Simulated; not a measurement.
# Zn2AuCu, PBE +U with spin-orbit coupling: a self-consistent calculation at fixed positions

Program: an electronic-structure code (development build), plane waves with its own PAW datasets. The cell is strained, with displaced atoms. It was generated, and needn't be a real material.

## Input

Lengths are in Å, energies in eV and positions fractional. Keys for the starting density, mixing and convergence are left out.

```yaml
crystal:
  lattice:
    - [-0.044621, 3.01458, 3.1899]
    - [2.921537, -0.041861, 3.18714]
    - [2.903232, 2.993515, -0.023556]
  atoms:
    - { symbol: Zn, position: [0.264586, 0.219858, 0.23723] }
    - { symbol: Zn, position: [0.746591, 0.75707, 0.713112] }
    - { symbol: Au, position: [0.970656, 0.006713, 0.992022] }
    - { symbol: Cu, position: [0.52971, 0.507257, 0.505214], spin: 1, spin_axis: [0.69619, 0.71784, -0.00565] }
kpoints:
  mp_grid: { grid: [5, 5, 5], shift: [0.5, 0.5, 0.5] }
magnetization:
  noncollinear: true
  spin_orbit: true
scf:
  occupations: { method: fermi_dirac }
hamiltonian:
  pseudopotentials: { kind: paw_fr }
  xc: pbe
  hubbard:
    sites: [{ species: Cu, l: d, u_eff: 5.74 }]
    projectors: all-electron-ortho-atomic
basis:
  ecutwfc: 420
```

## Result

- Free energy: -26450.5799 eV per cell, -6612.6450 eV per atom (its zero depends on the PAW datasets)
- Energy extrapolated to zero smearing: -26450.5648 eV per cell
- Valence electrons: 62
- k-points at the start of the run: 125
- Spin: spinor wavefunctions, with every site's spin moment under 0.01 μB

Electrons near each atom are the smooth valence density's integral over a sphere (radii in Å: Zn 1.40, Au 1.40, Cu 1.40). The spheres may overlap, only waves up to 11 Å⁻¹ are summed, and the values aren't ionic charges.

| Atom | Electrons |
|---|---|
| Zn 1 | 11.50 |
| Zn 2 | 11.50 |
| Au 3 | 18.07 |
| Cu 4 | 18.65 |

Eigenvalues of the Hubbard occupation matrices (spin and orbital together):

- Cu 4 3d: 0.99 0.99 0.99 0.99 0.99 0.99 0.99 0.99 0.99 0.99

Long-wave Fourier components of the smooth valence density, as its integral over the cell times exp(-iG·r), in electrons:

| h k l | d, Å | Re | Im |
|---|---|---|---|
| 1 0 0 | 3.547 | -3.31 | 5.39 |
| 0 1 0 | 3.542 | -0.18 | 0.31 |
| 0 0 1 | 3.510 | -3.72 | 0.96 |
| 1 1 1 | 3.475 | -1.80 | 6.64 |
| 1 1 0 | 3.200 | 9.44 | -2.37 |
| 1 0 1 | 3.024 | 9.10 | -2.50 |
| 0 1 1 | 2.934 | 9.68 | -4.85 |
| 0 1 -1 | 2.206 | 33.8 | -2.03 |
| 2 1 1 | 2.191 | 31.9 | -0.21 |
| 1 0 -1 | 2.172 | 33.2 | -3.38 |
| 1 2 1 | 2.153 | 32.2 | 1.02 |
| 1 -1 0 | 2.129 | 32.5 | -1.36 |
| 1 1 2 | 2.084 | 30.8 | 2.82 |
| 2 1 0 | 1.909 | -3.99 | 6.54 |

This state isn't known to be the ground state.
